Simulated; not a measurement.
# F6KYCs2, PBEsol: a self-consistent calculation at fixed positions

Program: an electronic-structure code (development build), plane waves with its own PAW datasets. The cell is strained, with displaced atoms. It was generated, and needn't be a real material.

## Input

Lengths are in Å, energies in eV and positions fractional. Keys for the starting density, mixing and convergence are left out.

```yaml
crystal:
  lattice:
    - [-0.048131, 4.943146, 4.782168]
    - [4.917186, -0.0622, 4.796237]
    - [4.887047, 4.927076, -0.032061]
  atoms:
    - { symbol: F, position: [0.768199, 0.212526, 0.222458] }
    - { symbol: F, position: [0.209319, 0.773709, 0.244385] }
    - { symbol: F, position: [0.254526, 0.773123, 0.760327] }
    - { symbol: F, position: [0.787899, 0.207794, 0.772807] }
    - { symbol: F, position: [0.227973, 0.219342, 0.775939] }
    - { symbol: F, position: [0.775241, 0.77521, 0.233462] }
    - { symbol: K, position: [0.476907, 0.512076, 0.482411] }
    - { symbol: "Y", position: [0.997589, 0.033009, 0.955455] }
    - { symbol: Cs, position: [0.230199, 0.263526, 0.254326] }
    - { symbol: Cs, position: [0.742343, 0.746436, 0.736672] }
kpoints:
  mp_grid: { grid: [3, 3, 3], shift: [0.5, 0.0, 0.5] }
magnetization:
  spin_polarized: false
scf:
  occupations: { method: fermi_dirac }
  lower_state_search: "off"
hamiltonian:
  pseudopotentials: { kind: paw }
  xc: pbesol
basis:
  ecutwfc: 420
```

## Result

- Free energy: -21300.9367 eV per cell, -2130.0937 eV per atom (its zero depends on the PAW datasets)
- Energy extrapolated to zero smearing: -21300.9367 eV per cell
- Valence electrons: 80
- k-points at the start of the run: 14
- Spin: not polarised

Electrons near each atom are the smooth valence density's integral over a sphere (radii in Å: F 0.96, K 1.40, Y 1.40, Cs 1.40). The spheres may overlap, only waves up to 11 Å⁻¹ are summed, and the values aren't ionic charges.

| Atom | Electrons |
|---|---|
| F 1 | 6.67 |
| F 2 | 6.65 |
| F 3 | 6.67 |
| F 4 | 6.74 |
| F 5 | 6.73 |
| F 6 | 6.66 |
| K 7 | 7.85 |
| Y 8 | 9.24 |
| Cs 9 | 6.67 |
| Cs 10 | 6.67 |

Long-wave Fourier components of the smooth valence density, as its integral over the cell times exp(-iG·r), in electrons:

| h k l | d, Å | Re | Im |
|---|---|---|---|
| 0 1 0 | 5.695 | 7.87 | -0.63 |
| 1 0 0 | 5.674 | 7.43 | -0.94 |
| 0 0 1 | 5.651 | 4.61 | 1.24 |
| 1 1 1 | 5.601 | 9.81 | -0.47 |
| 1 0 1 | 4.966 | 16.7 | 2.49 |
| 0 1 1 | 4.926 | 17.1 | -0.54 |
| 1 1 0 | 4.805 | 16.8 | -1.14 |
| 1 -1 0 | 3.525 | 9.11 | 5.10 |
| 1 1 2 | 3.470 | 8.04 | 3.62 |
| 0 1 -1 | 3.470 | 7.94 | -6.26 |
| 1 0 -1 | 3.446 | 7.78 | 1.07 |
| 2 1 1 | 3.437 | 8.25 | 3.33 |
| 1 2 1 | 3.433 | 9.28 | 0.39 |
| 1 -1 1 | 3.003 | -2.63 | 1.40 |

This state isn't known to be the ground state.
